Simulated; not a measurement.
# Cu2Os2Mg2, PBE: a self-consistent calculation at fixed positions

Program: an electronic-structure code (development build), plane waves with its own PAW datasets. The cell is a known structure type with other elements put in, then strained and with its atoms displaced. It was generated, and needn't be a real material.

## Input

Lengths are in Å, energies in eV and positions fractional. Keys for the starting density, mixing and convergence are left out.

```yaml
crystal:
  lattice:
    - [3.783409, 0.027776, -0.024913]
    - [0.027776, 3.830454, -0.009432]
    - [-0.039235, -0.014854, 5.873418]
  atoms:
    - { symbol: Cu, position: [0.00833, 0.007037, 0.982176] }
    - { symbol: Cu, position: [0.507485, 0.470931, 0.992166] }
    - { symbol: Os, position: [0.478477, 0.026647, 0.665568] }
    - { symbol: Os, position: [0.986919, 0.503853, 0.34735] }
    - { symbol: Mg, position: [0.477546, 0.010398, 0.252486] }
    - { symbol: Mg, position: [0.017447, 0.502495, 0.779819] }
kpoints:
  mp_grid: { grid: [5, 5, 3], shift: [0.5, 0.5, 0.5] }
magnetization:
  spin_polarized: false
scf:
  occupations: { method: fermi_dirac }
  lower_state_search: "off"
hamiltonian:
  pseudopotentials: { kind: paw }
  xc: pbe
basis:
  ecutwfc: 420
```

## Result

- Free energy: -39861.3666 eV per cell, -6643.5611 eV per atom (its zero depends on the PAW datasets)
- Energy extrapolated to zero smearing: -39861.2576 eV per cell
- Valence electrons: 90
- k-points at the start of the run: 38
- Spin: not polarised

Electrons near each atom are the smooth valence density's integral over a sphere (radii in Å: Cu 1.40, Os 1.40, Mg 1.40). The spheres may overlap, only waves up to 11 Å⁻¹ are summed, and the values aren't ionic charges.

| Atom | Electrons |
|---|---|
| Cu 1 | 19.00 |
| Cu 2 | 19.01 |
| Os 3 | 14.68 |
| Os 4 | 14.55 |
| Mg 5 | 9.72 |
| Mg 6 | 9.92 |

Long-wave Fourier components of the smooth valence density, as its integral over the cell times exp(-iG·r), in electrons:

| h k l | d, Å | Re | Im |
|---|---|---|---|
| 0 0 1 | 5.873 | 21.8 | 3.28 |
| 0 1 0 | 3.830 | 0.08 | -5.64 |
| 1 0 0 | 3.783 | 0.09 | -2.67 |
| 0 1 -1 | 3.215 | -1.83 | -5.24 |
| 0 1 1 | 3.201 | 0.61 | -0.15 |
| 1 0 -1 | 3.200 | -0.89 | 0.75 |
| 1 0 1 | 3.161 | 2.31 | -0.67 |
| 0 0 2 | 2.937 | 7.38 | 8.07 |
| 1 1 0 | 2.711 | -2.17 | 0.67 |
| 1 -1 0 | 2.672 | -1.65 | -7.23 |
| 1 1 -1 | 2.474 | 34.4 | -1.13 |
| 1 1 1 | 2.450 | 30.6 | 2.71 |
| 1 -1 -1 | 2.438 | 32.4 | -3.49 |
| 1 -1 1 | 2.427 | 31.2 | 0.57 |

This state isn't known to be the ground state.
